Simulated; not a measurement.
# F8Ba2Cu2, PBE +U: a self-consistent calculation at fixed positions

Program: an electronic-structure code (development build), plane waves with its own PAW datasets. The cell is strained, with displaced atoms. It was generated, and needn't be a real material.

## Input

Lengths are in Å, energies in eV and positions fractional. Keys for the starting density, mixing and convergence are left out.

```yaml
crystal:
  lattice:
    - [4.456818, -0.017775, -0.020033]
    - [2.256151, -6.992719, -0.056616]
    - [0.024844, -0.037028, -5.57527]
  atoms:
    - { symbol: F, position: [0.934833, 0.134997, 0.013944] }
    - { symbol: F, position: [0.059367, 0.859472, 0.482122] }
    - { symbol: F, position: [0.544678, 0.055051, 0.675768] }
    - { symbol: F, position: [0.534935, 0.966421, 0.154496] }
    - { symbol: F, position: [0.252679, 0.393424, 0.764602] }
    - { symbol: F, position: [0.667779, 0.598533, 0.249539] }
    - { symbol: F, position: [0.332503, 0.337504, 0.264991] }
    - { symbol: F, position: [0.684055, 0.645129, 0.748829] }
    - { symbol: Ba, position: [0.131803, 0.76515, 0.016497] }
    - { symbol: Ba, position: [0.831098, 0.2667, 0.507447] }
    - { symbol: Cu, position: [0.423037, 0.175012, 0.988625] }
    - { symbol: Cu, position: [0.61997, 0.81539, 0.470865] }
kpoints:
  mp_grid: { grid: [4, 3, 3], shift: [0.5, 0.0, 0.5] }
magnetization:
  spin_polarized: true
scf:
  occupations: { method: fermi_dirac }
hamiltonian:
  pseudopotentials: { kind: paw }
  xc: pbe
  hubbard: { projectors: atomic, sites: [{ species: Cu, l: d, u_eff: 5.68 }] }
basis:
  ecutwfc: 420
```

## Result

- Free energy: -31623.8108 eV per cell, -2635.3176 eV per atom (its zero depends on the PAW datasets)
- Energy extrapolated to zero smearing: -31623.8100 eV per cell
- Valence electrons: 114
- k-points at the start of the run: 18
- Spin: collinear
- Total spin moment of the cell: about 0.0 μB

Electrons near each atom are the smooth valence density's integral over a sphere (radii in Å: F 0.96, Ba 1.40, Cu 1.40). The spheres may overlap, only waves up to 11 Å⁻¹ are summed, and the values aren't ionic charges. The spin moments are the program's own, from other spheres that don't overlap.

| Atom | Electrons | Spin moment, μB |
|---|---|---|
| F 1 | 6.71 | 0.00 |
| F 2 | 6.70 | 0.00 |
| F 3 | 6.74 | 0.00 |
| F 4 | 6.82 | -0.02 |
| F 5 | 6.69 | -0.06 |
| F 6 | 6.69 | 0.07 |
| F 7 | 6.71 | -0.06 |
| F 8 | 6.68 | 0.09 |
| Ba 9 | 7.35 | 0.00 |
| Ba 10 | 7.37 | 0.00 |
| Cu 11 | 19.37 | -0.69 |
| Cu 12 | 18.59 | 0.71 |

Long-wave Fourier components of the smooth valence density, as the integral over the cell of the density times exp(-iG·r), in electrons:

| h k l | d, Å | Re | Im |
|---|---|---|---|
| 0 1 0 | 6.983 | 18.2 | -1.03 |
| 0 0 1 | 5.575 | 0.94 | -3.13 |
| 0 1 1 | 4.385 | 7.94 | -27.4 |
| 0 1 -1 | 4.329 | -1.96 | -24.0 |
| 1 1 0 | 4.255 | -29.7 | 5.97 |
| 1 0 0 | 4.236 | -28.9 | 7.06 |
| 0 2 0 | 3.492 | -20.9 | -1.12 |
| 1 1 1 | 3.403 | -4.22 | 10.7 |
| 1 0 1 | 3.380 | -0.25 | -16.7 |
| 1 0 -1 | 3.366 | -4.14 | -22.2 |
| 1 1 -1 | 3.362 | 4.67 | 14.5 |
| 1 2 0 | 3.232 | 12.0 | 7.48 |
| 1 -1 0 | 3.207 | 11.8 | 0.64 |
| 0 2 1 | 2.977 | 10.5 | -28.1 |

This state isn't known to be the ground state.
